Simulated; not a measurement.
# Ag6Sb2S6, a composed functional: a self-consistent calculation at fixed positions

Program: an electronic-structure code (development build), plane waves with its own PAW datasets. The cell is a crystal's, with a point defect. It was generated, and needn't be a real material.

## Input

Lengths are in Å, energies in eV and positions fractional. Keys for the starting density, mixing and convergence are left out.

```yaml
crystal:
  lattice:
    - [5.617357, 3.184594, 3.00451]
    - [-5.558311, 3.134922, 2.94684]
    - [-0.013495, -6.325731, 2.982478]
  atoms:
    - { symbol: Ag, position: [0.464829, 0.275776, 0.912114] }
    - { symbol: Ag, position: [0.90882, 0.450326, 0.270957] }
    - { symbol: Ag, position: [0.269511, 0.905542, 0.471083] }
    - { symbol: Ag, position: [0.398524, 0.773994, 0.972772] }
    - { symbol: Sb, position: [0.760594, 0.953777, 0.415974] }
    - { symbol: Ag, position: [0.951801, 0.41184, 0.770011] }
    - { symbol: Ag, position: [0.994958, 0.994973, 0.995489] }
    - { symbol: Sb, position: [0.506442, 0.510172, 0.504271] }
    - { symbol: S, position: [0.569042, 0.229815, 0.248956] }
    - { symbol: S, position: [0.261461, 0.562873, 0.233618] }
    - { symbol: S, position: [0.239572, 0.253218, 0.577516] }
    - { symbol: S, position: [0.73257, 0.737535, 0.073725] }
    - { symbol: S, position: [0.734812, 0.075728, 0.770594] }
    - { symbol: S, position: [0.08049, 0.764236, 0.734283] }
kpoints:
  mp_grid: { grid: [3, 3, 3], shift: [0.5, 0.0, 0.0] }
magnetization:
  spin_polarized: false
scf:
  occupations: { method: fermi_dirac }
  lower_state_search: "off"
hamiltonian:
  pseudopotentials: { kind: paw }
  xc:
    exchange: { pbe: { weight: 1.0, kappa: 0.992, mu: 0.1093 } }
    correlation: { pbe: { weight: 1.0, beta: 0.0762 } }
basis:
  ecutwfc: 420
```

## Result

- Free energy: -63027.8825 eV per cell, -4501.9916 eV per atom (its zero depends on the PAW datasets)
- Energy extrapolated to zero smearing: -63027.8360 eV per cell
- Valence electrons: 180
- k-points at the start of the run: 14
- Spin: not polarised

Electrons near each atom are the smooth valence density's integral over a sphere (radii in Å: Ag 1.40, Sb 1.40, S 1.32). The spheres may overlap, only waves up to 11 Å⁻¹ are summed, and the values aren't ionic charges.

| Atom | Electrons |
|---|---|
| Ag 1 | 17.99 |
| Ag 2 | 17.93 |
| Ag 3 | 17.95 |
| Ag 4 | 18.02 |
| Sb 5 | 12.91 |
| Ag 6 | 17.95 |
| Ag 7 | 18.04 |
| Sb 8 | 13.01 |
| S 9 | 5.28 |
| S 10 | 5.28 |
| S 11 | 5.27 |
| S 12 | 5.30 |
| S 13 | 5.31 |
| S 14 | 5.26 |

Long-wave Fourier components of the smooth valence density, as its integral over the cell times exp(-iG·r), in electrons:

| h k l | d, Å | Re | Im |
|---|---|---|---|
| 1 0 0 | 6.588 | 2.08 | -2.95 |
| 0 0 1 | 6.508 | 8.39 | 3.36 |
| 0 1 0 | 6.506 | 0.17 | 0.08 |
| 1 -1 0 | 5.587 | -14.4 | -3.86 |
| 1 0 -1 | 5.525 | -7.90 | 1.08 |
| 0 1 -1 | 5.482 | -6.27 | -3.65 |
| 1 -1 1 | 4.242 | 6.52 | 4.03 |
| 1 -1 -1 | 4.237 | 3.21 | 1.28 |
| 1 1 -1 | 4.186 | 8.92 | 4.33 |
| 1 0 1 | 4.064 | 10.6 | -0.51 |
| 0 1 1 | 4.042 | 15.5 | -3.00 |
| 1 1 0 | 4.039 | 15.7 | -11.4 |
| 2 -1 0 | 3.400 | -30.3 | 11.9 |
| 2 0 -1 | 3.371 | 37.6 | -5.64 |

This state isn't known to be the ground state.
